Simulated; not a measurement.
# Fe2S2F2, r2SCAN: a self-consistent calculation at fixed positions

Program: an electronic-structure code (development build), plane waves with its own PAW datasets. The cell is a known structure type with other elements put in, at an estimated volume. It was generated, and needn't be a real material.

## Input

Lengths are in Å, energies in eV and positions fractional. Keys for the starting density, mixing and convergence are left out.

```yaml
crystal:
  lattice:
    - [3.819605, 0.0, 0.0]
    - [-1.909803, 3.307876, 0.0]
    - [-1.909803, 1.102622, 6.352491]
  atoms:
    - { symbol: Fe, position: [0.242, 0.758, 0.726] }
    - { symbol: Fe, position: [0.758, 0.242, 0.274] }
    - { symbol: S, position: [0.37, 0.63, 0.11] }
    - { symbol: S, position: [0.63, 0.37, 0.89] }
    - { symbol: F, position: [0.122, 0.878, 0.366] }
    - { symbol: F, position: [0.878, 0.122, 0.634] }
kpoints:
  mp_grid: { grid: [6, 6, 3], shift: [0.5, 0.5, 0.0] }
magnetization:
  spin_polarized: false
scf:
  occupations: { method: gaussian, width: 0.0135 }
  lower_state_search: "off"
hamiltonian:
  pseudopotentials: { kind: paw }
  xc: r2scan
basis:
  ecutwfc: 500
```

## Result

- Free energy: -12399.2569 eV per cell, -2066.5428 eV per atom (its zero depends on the PAW datasets)
- Energy extrapolated to zero smearing: -12399.2565 eV per cell
- Valence electrons: 58
- k-points at the start of the run: 33
- Spin: not polarised

Electrons near each atom are the smooth valence density's integral over a sphere (radii in Å: Fe 1.40, S 1.32, F 0.96). The spheres may overlap, only waves up to 11 Å⁻¹ are summed, and the values aren't ionic charges.

| Atom | Electrons |
|---|---|
| Fe 1 | 15.39 |
| Fe 2 | 15.39 |
| S 3 | 5.34 |
| S 4 | 5.34 |
| F 5 | 6.69 |
| F 6 | 6.69 |

Long-wave Fourier components of the smooth valence density, as its integral over the cell times exp(-iG·r), in electrons:

| h k l | d, Å | Re | Im |
|---|---|---|---|
| 0 0 1 | 6.353 | -5.56 | 0.00 |
| 1 -1 -1 | 3.259 | 5.31 | 0.00 |
| 1 0 0 | 3.259 | 5.31 | 0.00 |
| 0 1 0 | 3.259 | 5.31 | 0.00 |
| 0 0 2 | 3.176 | -22.8 | 0.00 |
| 1 0 -1 | 3.125 | -23.1 | 0.00 |
| 1 -1 0 | 3.125 | -23.1 | 0.00 |
| 0 1 1 | 3.125 | -23.1 | 0.00 |
| 1 0 1 | 2.717 | 6.57 | 0.00 |
| 0 1 -1 | 2.717 | 6.57 | 0.00 |
| 1 -1 -2 | 2.717 | 6.57 | 0.00 |
| 1 -1 1 | 2.498 | -0.61 | 0.00 |
| 0 1 2 | 2.498 | -0.61 | 0.00 |
| 1 0 -2 | 2.498 | -0.61 | 0.00 |

This state isn't known to be the ground state.
